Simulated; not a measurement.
# Mn2S4K4, PBE: a self-consistent calculation at fixed positions

Program: an electronic-structure code (development build), plane waves with its own PAW datasets. The cell is a known structure type with other elements put in, then strained and with its atoms displaced. It was generated, and needn't be a real material.

## Input

Lengths are in Å, energies in eV and positions fractional. Keys for the starting density, mixing and convergence are left out.

```yaml
crystal:
  lattice:
    - [-0.058239, -0.027359, 6.194998]
    - [7.247736, -0.01233, -0.068909]
    - [3.641793, 6.412382, -3.161345]
  atoms:
    - { symbol: Mn, position: [0.231555, 0.982014, 0.016422] }
    - { symbol: Mn, position: [0.745555, 0.017356, 0.971987] }
    - { symbol: S, position: [0.894795, 0.249744, 0.80702] }
    - { symbol: S, position: [0.097079, 0.757199, 0.158718] }
    - { symbol: S, position: [0.595344, 0.08071, 0.22534] }
    - { symbol: S, position: [0.44604, 0.912578, 0.831722] }
    - { symbol: K, position: [0.15381, 0.199965, 0.312214] }
    - { symbol: K, position: [0.862866, 0.805194, 0.693895] }
    - { symbol: K, position: [0.348907, 0.477541, 0.683401] }
    - { symbol: K, position: [0.606568, 0.557281, 0.242198] }
kpoints:
  mp_grid: { grid: [3, 3, 3], shift: [0.0, 0.0, 0.5] }
magnetization:
  spin_polarized: false
scf:
  occupations: { method: fermi_dirac, width: 0.0521 }
  lower_state_search: "off"
hamiltonian:
  pseudopotentials: { kind: paw }
  xc: pbe
basis:
  ecutwfc: 420
```

## Result

- Free energy: -17562.2584 eV per cell, -1756.2258 eV per atom (its zero depends on the PAW datasets)
- Energy extrapolated to zero smearing: -17562.2216 eV per cell
- Valence electrons: 90
- k-points at the start of the run: 14
- Spin: not polarised

Electrons near each atom are the smooth valence density's integral over a sphere (radii in Å: Mn 1.40, S 1.32, K 1.40). The spheres may overlap, only waves up to 11 Å⁻¹ are summed, and the values aren't ionic charges.

| Atom | Electrons |
|---|---|
| Mn 1 | 14.96 |
| Mn 2 | 14.95 |
| S 3 | 5.50 |
| S 4 | 5.75 |
| S 5 | 5.22 |
| S 6 | 5.47 |
| K 7 | 7.82 |
| K 8 | 7.84 |
| K 9 | 7.81 |
| K 10 | 7.87 |

Long-wave Fourier components of the smooth valence density, as its integral over the cell times exp(-iG·r), in electrons:

| h k l | d, Å | Re | Im |
|---|---|---|---|
| 0 0 1 | 6.405 | 26.8 | 0.26 |
| 0 1 0 | 6.317 | 26.8 | 1.70 |
| 0 1 1 | 6.298 | 25.7 | 3.47 |
| 1 0 -1 | 5.596 | 5.50 | -0.47 |
| 1 0 0 | 5.557 | -0.82 | -0.33 |
| 1 -1 -1 | 4.753 | -0.14 | -0.08 |
| 1 1 0 | 4.665 | 3.75 | 1.56 |
| 1 -1 -2 | 3.825 | 0.93 | 2.61 |
| 1 -1 0 | 3.808 | 8.20 | 2.87 |
| 1 1 -1 | 3.787 | 17.4 | -2.35 |
| 1 1 1 | 3.755 | -5.95 | -2.84 |
| 0 1 -1 | 3.684 | 29.5 | 1.41 |
| 0 1 2 | 3.673 | 35.1 | 8.34 |
| 0 2 1 | 3.623 | 4.37 | 1.54 |

This state isn't known to be the ground state.
